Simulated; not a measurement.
# ZrCs2Cl6, a composed functional: a self-consistent calculation at fixed positions

Program: an electronic-structure code (development build), plane waves with its own PAW datasets. The cell is a known structure type with other elements put in, then strained and with its atoms displaced. It was generated, and needn't be a real material.

## Input

Lengths are in Å, energies in eV and positions fractional. Keys for the starting density, mixing and convergence are left out.

```yaml
crystal:
  lattice:
    - [0.004548, 4.894654, 4.900644]
    - [4.906824, -0.000376, 4.905568]
    - [4.904431, 4.897184, 0.002017]
  atoms:
    - { symbol: Zr, position: [0.994807, 0.981946, 0.015077] }
    - { symbol: Cs, position: [0.24034, 0.237773, 0.258899] }
    - { symbol: Cs, position: [0.763242, 0.768601, 0.713807] }
    - { symbol: Cl, position: [0.787097, 0.210754, 0.219932] }
    - { symbol: Cl, position: [0.277534, 0.79417, 0.228201] }
    - { symbol: Cl, position: [0.270011, 0.743221, 0.72656] }
    - { symbol: Cl, position: [0.770769, 0.225165, 0.78565] }
    - { symbol: Cl, position: [0.207591, 0.267408, 0.754856] }
    - { symbol: Cl, position: [0.746508, 0.782869, 0.219918] }
kpoints:
  mp_grid: { grid: [2, 2, 2], shift: [0, 0, 0] }
magnetization:
  spin_polarized: false
scf:
  occupations: { method: fermi_dirac }
hamiltonian:
  pseudopotentials: { kind: paw }
  xc: { exchange: pbesol, correlation: pbesol, exx: { coeff: 0.389 } }
basis:
  ecutwfc: 420
```

## Result

The hybrid ran on the mesh above. Its free energy and density were then corrected to a 3×3×3 mesh, by adding the change that a PBEsol run showed between the two meshes.

- Free energy: -21854.6841 eV per cell, -2428.2982 eV per atom (its zero depends on the PAW datasets)
- Valence electrons: 72
- k-points at the start of the run: 8
- Spin: not polarised

Electrons near each atom are the smooth valence density's integral over a sphere (radii in Å: Zr 1.40, Cs 1.40, Cl 1.28). The spheres may overlap, only waves up to 11 Å⁻¹ are summed, and the values aren't ionic charges.

| Atom | Electrons |
|---|---|
| Zr 1 | 10.59 |
| Cs 2 | 6.71 |
| Cs 3 | 6.71 |
| Cl 4 | 6.49 |
| Cl 5 | 6.31 |
| Cl 6 | 6.27 |
| Cl 7 | 6.42 |
| Cl 8 | 6.32 |
| Cl 9 | 6.42 |

Long-wave Fourier components of the smooth valence density, as the integral over the cell of the density times exp(-iG·r), in electrons:

| h k l | d, Å | Re | Im |
|---|---|---|---|
| 0 1 0 | 5.662 | 14.7 | 0.94 |
| 1 1 1 | 5.661 | 9.82 | 0.73 |
| 0 0 1 | 5.658 | 11.1 | -0.81 |
| 1 0 0 | 5.654 | 12.0 | 0.21 |
| 0 1 1 | 4.903 | 8.73 | -5.99 |
| 1 1 0 | 4.902 | 7.86 | -0.85 |
| 1 0 1 | 4.896 | 8.30 | 3.04 |
| 1 2 1 | 3.469 | 5.70 | -2.71 |
| 1 1 2 | 3.465 | 6.58 | 1.96 |
| 0 1 -1 | 3.465 | 6.62 | 2.49 |
| 1 0 -1 | 3.464 | 6.28 | 1.64 |
| 1 -1 0 | 3.464 | 6.37 | 5.54 |
| 2 1 1 | 3.463 | 6.89 | 2.20 |
| 1 2 2 | 2.958 | 3.76 | -0.11 |

This state isn't known to be the ground state.
